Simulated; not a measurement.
# Yb4Cd4Au4, PBE: a self-consistent calculation at fixed positions

Program: an electronic-structure code (development build), plane waves with its own PAW datasets. The cell is strained, with displaced atoms. It was generated, and needn't be a real material.

## Input

Lengths are in Å, energies in eV and positions fractional. Keys for the starting density, mixing and convergence are left out.

```yaml
crystal:
  lattice:
    - [7.062869, -0.04331, -0.079477]
    - [-0.025629, 4.118027, -0.050865]
    - [-0.095137, -0.102896, 8.489584]
  atoms:
    - { symbol: Yb, position: [0.043399, 0.265854, 0.679032] }
    - { symbol: Yb, position: [0.459775, 0.748143, 0.183973] }
    - { symbol: Yb, position: [0.539908, 0.238135, 0.819691] }
    - { symbol: Yb, position: [0.96888, 0.731067, 0.313245] }
    - { symbol: Cd, position: [0.142333, 0.256396, 0.052759] }
    - { symbol: Cd, position: [0.354743, 0.735376, 0.558284] }
    - { symbol: Cd, position: [0.619172, 0.249561, 0.43119] }
    - { symbol: Cd, position: [0.852669, 0.739654, 0.948052] }
    - { symbol: Au, position: [0.264045, 0.279593, 0.374944] }
    - { symbol: Au, position: [0.26284, 0.743856, 0.874787] }
    - { symbol: Au, position: [0.735098, 0.244875, 0.129441] }
    - { symbol: Au, position: [0.743858, 0.731548, 0.627646] }
kpoints:
  mp_grid: { grid: [3, 5, 2], shift: [0.5, 0.0, 0.5] }
magnetization:
  spin_polarized: false
scf:
  occupations: { method: fermi_dirac }
  lower_state_search: "off"
hamiltonian:
  pseudopotentials: { kind: paw }
  xc: pbe
basis:
  ecutwfc: 420
```

## Result

- Free energy: -140801.0192 eV per cell, -11733.4183 eV per atom (its zero depends on the PAW datasets)
- Energy extrapolated to zero smearing: -140800.8107 eV per cell
- Valence electrons: 252
- k-points at the start of the run: 15
- Spin: not polarised

Electrons near each atom are the smooth valence density's integral over a sphere (radii in Å: Yb 1.40, Cd 1.40, Au 1.40). The spheres may overlap, only waves up to 11 Å⁻¹ are summed, and the values aren't ionic charges.

| Atom | Electrons |
|---|---|
| Yb 1 | 22.08 |
| Yb 2 | 22.16 |
| Yb 3 | 22.12 |
| Yb 4 | 22.08 |
| Cd 5 | 18.95 |
| Cd 6 | 19.07 |
| Cd 7 | 19.04 |
| Cd 8 | 18.95 |
| Au 9 | 18.15 |
| Au 10 | 18.05 |
| Au 11 | 18.06 |
| Au 12 | 18.00 |

Long-wave Fourier components of the smooth valence density, as its integral over the cell times exp(-iG·r), in electrons:

| h k l | d, Å | Re | Im |
|---|---|---|---|
| 0 0 1 | 8.486 | 1.02 | -2.03 |
| 1 0 0 | 7.061 | -7.23 | -3.34 |
| 1 0 -1 | 5.489 | 7.55 | 1.70 |
| 1 0 1 | 5.368 | 8.41 | 4.73 |
| 0 0 2 | 4.243 | -4.61 | 0.71 |
| 0 1 0 | 4.117 | -10.6 | 0.09 |
| 0 1 -1 | 3.740 | -1.11 | -0.67 |
| 1 0 -2 | 3.674 | -10.3 | 2.22 |
| 0 1 1 | 3.669 | 10.6 | 1.56 |
| 1 0 2 | 3.601 | 10.8 | -6.73 |
| 1 -1 0 | 3.576 | -4.12 | 0.61 |
| 1 1 0 | 3.537 | -5.48 | 5.63 |
| 2 0 0 | 3.531 | 0.73 | -2.11 |
| 1 -1 1 | 3.308 | -4.84 | 0.91 |

This state isn't known to be the ground state.
